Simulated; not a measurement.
# Ge6Cd2Te8, LDA: a self-consistent calculation at fixed positions

Program: an electronic-structure code (development build), plane waves with its own PAW datasets. The cell is a slab in vacuum. It was generated, and needn't be a real material.

## Input

Lengths are in Å, energies in eV and positions fractional. Keys for the starting density, mixing and convergence are left out.

```yaml
crystal:
  lattice:
    - [6.559378, 0.0, 0.0]
    - [-2.100496, 6.229921, 0.0]
    - [0.0, 0.0, 26.17244447]
  atoms:
    - { symbol: Ge, position: [0.630355, 0.436742, 0.37378095] }
    - { symbol: Ge, position: [0.063066, 0.944989, 0.5663688] }
    - { symbol: Ge, position: [0.932511, 0.245187, 0.46371439] }
    - { symbol: Ge, position: [0.277034, 0.846579, 0.66905854] }
    - { symbol: Cd, position: [0.168711, 0.943491, 0.34610668] }
    - { symbol: Cd, position: [0.5704, 0.526486, 0.56199779] }
    - { symbol: Ge, position: [0.401899, 0.701895, 0.45349857] }
    - { symbol: Ge, position: [0.814535, 0.308206, 0.67523095] }
    - { symbol: Te, position: [0.400474, 0.14351, 0.45586952] }
    - { symbol: Te, position: [0.781083, 0.611138, 0.65659364] }
    - { symbol: Te, position: [0.694449, 0.661707, 0.48393585] }
    - { symbol: Te, position: [0.137339, 0.293379, 0.67429052] }
    - { symbol: Te, position: [0.161777, 0.498306, 0.37718416] }
    - { symbol: Te, position: [0.545744, 0.107696, 0.5805203] }
    - { symbol: Te, position: [0.728303, 0.947652, 0.32476905] }
    - { symbol: Te, position: [0.154921, 0.539694, 0.54077408] }
kpoints:
  mp_grid: { grid: [3, 3, 1], shift: [0.0, 0.0, 0.0] }
magnetization:
  spin_polarized: false
scf:
  occupations: { method: fermi_dirac }
  lower_state_search: "off"
hamiltonian:
  pseudopotentials: { kind: paw }
  xc: lda
efield:
  axis: 3
  dipole_correction: true
basis:
  ecutwfc: 420
```

## Result

- Free energy: -96136.5862 eV per cell, -6008.5366 eV per atom (its zero depends on the PAW datasets)
- Energy extrapolated to zero smearing: -96136.4619 eV per cell
- Valence electrons: 252
- k-points at the start of the run: 5
- Spin: not polarised

Electrons near each atom are the smooth valence density's integral over a sphere (radii in Å: Ge 1.40, Cd 1.40, Te 1.40). The spheres may overlap, only waves up to 11 Å⁻¹ are summed, and the values aren't ionic charges.

| Atom | Electrons |
|---|---|
| Ge 1 | 12.38 |
| Ge 2 | 12.45 |
| Ge 3 | 12.46 |
| Ge 4 | 12.36 |
| Cd 5 | 18.57 |
| Cd 6 | 19.13 |
| Ge 7 | 13.22 |
| Ge 8 | 13.67 |
| Te 9 | 14.00 |
| Te 10 | 14.41 |
| Te 11 | 14.64 |
| Te 12 | 14.32 |
| Te 13 | 14.04 |
| Te 14 | 14.08 |
| Te 15 | 13.94 |
| Te 16 | 14.11 |

Long-wave Fourier components of the smooth valence density, as its integral over the cell times exp(-iG·r), in electrons:

| h k l | d, Å | Re | Im |
|---|---|---|---|
| 0 0 1 | 26.172 | -187 | 12.2 |
| 0 0 2 | 13.086 | 50.6 | -9.39 |
| 0 0 3 | 8.724 | 42.2 | -3.01 |
| 0 0 4 | 6.543 | -36.3 | 6.09 |
| 0 1 0 | 6.230 | -17.5 | 2.10 |
| 1 0 0 | 6.216 | -4.79 | -4.01 |
| 0 1 1 | 6.061 | 30.6 | -21.7 |
| 0 1 -1 | 6.061 | 8.88 | 14.9 |
| 1 0 1 | 6.047 | 6.97 | 10.7 |
| 1 0 -1 | 6.047 | 17.9 | -1.77 |
| 0 1 2 | 5.625 | -27.4 | 18.7 |
| 0 1 -2 | 5.625 | -15.6 | -8.02 |
| 1 0 2 | 5.614 | -14.0 | -7.42 |
| 1 0 -2 | 5.614 | -37.0 | -0.01 |

This state isn't known to be the ground state.
